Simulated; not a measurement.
# Li6P2O8, PBE: a self-consistent calculation at fixed positions

Program: an electronic-structure code (development build), plane waves with its own PAW datasets. The cell is strained, with displaced atoms. It was generated, and needn't be a real material.

## Input

Lengths are in Å, energies in eV and positions fractional. Keys for the starting density, mixing and convergence are left out.

```yaml
crystal:
  lattice:
    - [6.012211, 7.4e-05, -0.016332]
    - [6.3e-05, 5.151335, -0.009512]
    - [-0.012968, -0.008815, 4.74783]
  atoms:
    - { symbol: Li, position: [0.239724, 0.329267, 0.990284] }
    - { symbol: Li, position: [0.249254, 0.675224, 0.49027] }
    - { symbol: Li, position: [0.757835, 0.32308, 0.97816] }
    - { symbol: Li, position: [0.750705, 0.670323, 0.486369] }
    - { symbol: Li, position: [0.499298, 0.849157, 0.994071] }
    - { symbol: Li, position: [0.001366, 0.161888, 0.487467] }
    - { symbol: P, position: [0.002069, 0.82734, 0.997528] }
    - { symbol: P, position: [0.497216, 0.178276, 0.49919] }
    - { symbol: O, position: [0.212489, 0.693632, 0.893072] }
    - { symbol: O, position: [0.294563, 0.313906, 0.397767] }
    - { symbol: O, position: [0.797978, 0.686403, 0.897921] }
    - { symbol: O, position: [0.710475, 0.30063, 0.405975] }
    - { symbol: O, position: [0.99516, 0.097135, 0.905836] }
    - { symbol: O, position: [0.495751, 0.900909, 0.398876] }
    - { symbol: O, position: [0.495265, 0.179358, 0.811005] }
    - { symbol: O, position: [0.996428, 0.811367, 0.316024] }
kpoints:
  mp_grid: { grid: [3, 4, 4], shift: [0.0, 0.0, 0.0] }
magnetization:
  spin_polarized: false
scf:
  occupations: { method: fermi_dirac }
  lower_state_search: "off"
hamiltonian:
  pseudopotentials: { kind: paw }
  xc: pbe
basis:
  ecutwfc: 420
```

## Result

- Free energy: -7296.5401 eV per cell, -456.0338 eV per atom (its zero depends on the PAW datasets)
- Energy extrapolated to zero smearing: -7296.5401 eV per cell
- Valence electrons: 76
- k-points at the start of the run: 26
- Spin: not polarised

Electrons near each atom are the smooth valence density's integral over a sphere (radii in Å: Li 1.40, P 1.39, O 0.95). The spheres may overlap, only waves up to 11 Å⁻¹ are summed, and the values aren't ionic charges.

| Atom | Electrons |
|---|---|
| Li 1 | 3.79 |
| Li 2 | 3.98 |
| Li 3 | 3.83 |
| Li 4 | 3.85 |
| Li 5 | 3.67 |
| Li 6 | 3.57 |
| P 7 | 10.76 |
| P 8 | 10.93 |
| O 9 | 5.96 |
| O 10 | 6.01 |
| O 11 | 5.99 |
| O 12 | 5.99 |
| O 13 | 6.05 |
| O 14 | 5.99 |
| O 15 | 6.03 |
| O 16 | 6.00 |

Long-wave Fourier components of the smooth valence density, as its integral over the cell times exp(-iG·r), in electrons:

| h k l | d, Å | Re | Im |
|---|---|---|---|
| 1 0 0 | 6.012 | 0.32 | -0.20 |
| 0 1 0 | 5.151 | 6.74 | 0.01 |
| 0 0 1 | 4.748 | -0.31 | 0.27 |
| 1 1 0 | 3.912 | -0.15 | 9.34 |
| 1 -1 0 | 3.912 | -0.83 | -9.02 |
| 1 0 -1 | 3.736 | 9.28 | 0.52 |
| 1 0 1 | 3.716 | 9.16 | -0.55 |
| 0 1 -1 | 3.498 | -0.80 | 6.58 |
| 0 1 1 | 3.485 | 1.44 | 6.28 |
| 1 1 -1 | 3.029 | 2.24 | -0.63 |
| 1 -1 -1 | 3.020 | 2.12 | 0.97 |
| 1 -1 1 | 3.018 | 3.21 | -0.43 |
| 1 1 1 | 3.010 | 2.40 | -0.38 |
| 2 0 0 | 3.006 | 1.70 | 1.74 |

This state isn't known to be the ground state.
